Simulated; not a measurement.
# Ba2Co4S6, PBE: a self-consistent calculation at fixed positions

Program: an electronic-structure code (development build), plane waves with its own PAW datasets. The cell is a known structure type with other elements put in, then strained and with its atoms displaced. It was generated, and needn't be a real material.

## Input

Lengths are in Å, energies in eV and positions fractional. Keys for the starting density, mixing and convergence are left out.

```yaml
crystal:
  lattice:
    - [4.44611, 5.704566, -0.012689]
    - [4.461853, -5.716891, 0.005898]
    - [0.004087, 0.008758, -5.18429]
  atoms:
    - { symbol: Ba, position: [0.677587, 0.322254, 0.726794] }
    - { symbol: Ba, position: [0.319011, 0.692541, 0.260975] }
    - { symbol: Co, position: [0.854417, 0.856996, 0.035191] }
    - { symbol: Co, position: [0.169005, 0.160874, 0.49879] }
    - { symbol: Co, position: [0.15607, 0.157571, 0.022131] }
    - { symbol: Co, position: [0.849634, 0.852835, 0.462492] }
    - { symbol: S, position: [0.553851, 0.838074, 0.729473] }
    - { symbol: S, position: [0.408381, 0.180829, 0.263419] }
    - { symbol: S, position: [0.860454, 0.62836, 0.23214] }
    - { symbol: S, position: [0.168724, 0.397492, 0.739732] }
    - { symbol: S, position: [0.0943, 0.855359, 0.740699] }
    - { symbol: S, position: [0.868746, 0.124208, 0.231375] }
kpoints:
  mp_grid: { grid: [3, 3, 4], shift: [0.5, 0.5, 0.0] }
magnetization:
  spin_polarized: false
scf:
  occupations: { method: fermi_dirac }
  lower_state_search: "off"
hamiltonian:
  pseudopotentials: { kind: paw }
  xc: pbe
basis:
  ecutwfc: 420
```

## Result

- Free energy: -37824.6639 eV per cell, -3152.0553 eV per atom (its zero depends on the PAW datasets)
- Energy extrapolated to zero smearing: -37824.3908 eV per cell
- Valence electrons: 124
- k-points at the start of the run: 19
- Spin: not polarised

Electrons near each atom are the smooth valence density's integral over a sphere (radii in Å: Ba 1.40, Co 1.39, S 1.32). The spheres may overlap, only waves up to 11 Å⁻¹ are summed, and the values aren't ionic charges.

| Atom | Electrons |
|---|---|
| Ba 1 | 7.30 |
| Ba 2 | 7.32 |
| Co 3 | 17.33 |
| Co 4 | 17.00 |
| Co 5 | 16.84 |
| Co 6 | 17.13 |
| S 7 | 5.21 |
| S 8 | 5.51 |
| S 9 | 5.81 |
| S 10 | 5.42 |
| S 11 | 5.31 |
| S 12 | 5.45 |

Long-wave Fourier components of the smooth valence density, as its integral over the cell times exp(-iG·r), in electrons:

| h k l | d, Å | Re | Im |
|---|---|---|---|
| 0 1 0 | 7.034 | 34.6 | -0.47 |
| 1 0 0 | 7.015 | 33.3 | -2.48 |
| 1 -1 0 | 5.711 | 53.5 | -0.57 |
| 0 0 1 | 5.184 | -2.02 | -9.12 |
| 1 1 0 | 4.454 | -15.9 | 3.90 |
| 1 0 1 | 4.176 | 4.75 | -4.41 |
| 0 1 -1 | 4.175 | -5.02 | 6.23 |
| 0 1 1 | 4.171 | 6.30 | -5.66 |
| 1 0 -1 | 4.163 | 0.96 | 6.79 |
| 1 -1 1 | 3.845 | 0.79 | -7.86 |
| 1 -1 -1 | 3.832 | 0.55 | 9.76 |
| 0 2 0 | 3.517 | -27.7 | 2.41 |
| 2 0 0 | 3.507 | -22.7 | 3.37 |
| 1 -2 0 | 3.504 | 36.0 | 3.24 |

This state isn't known to be the ground state.
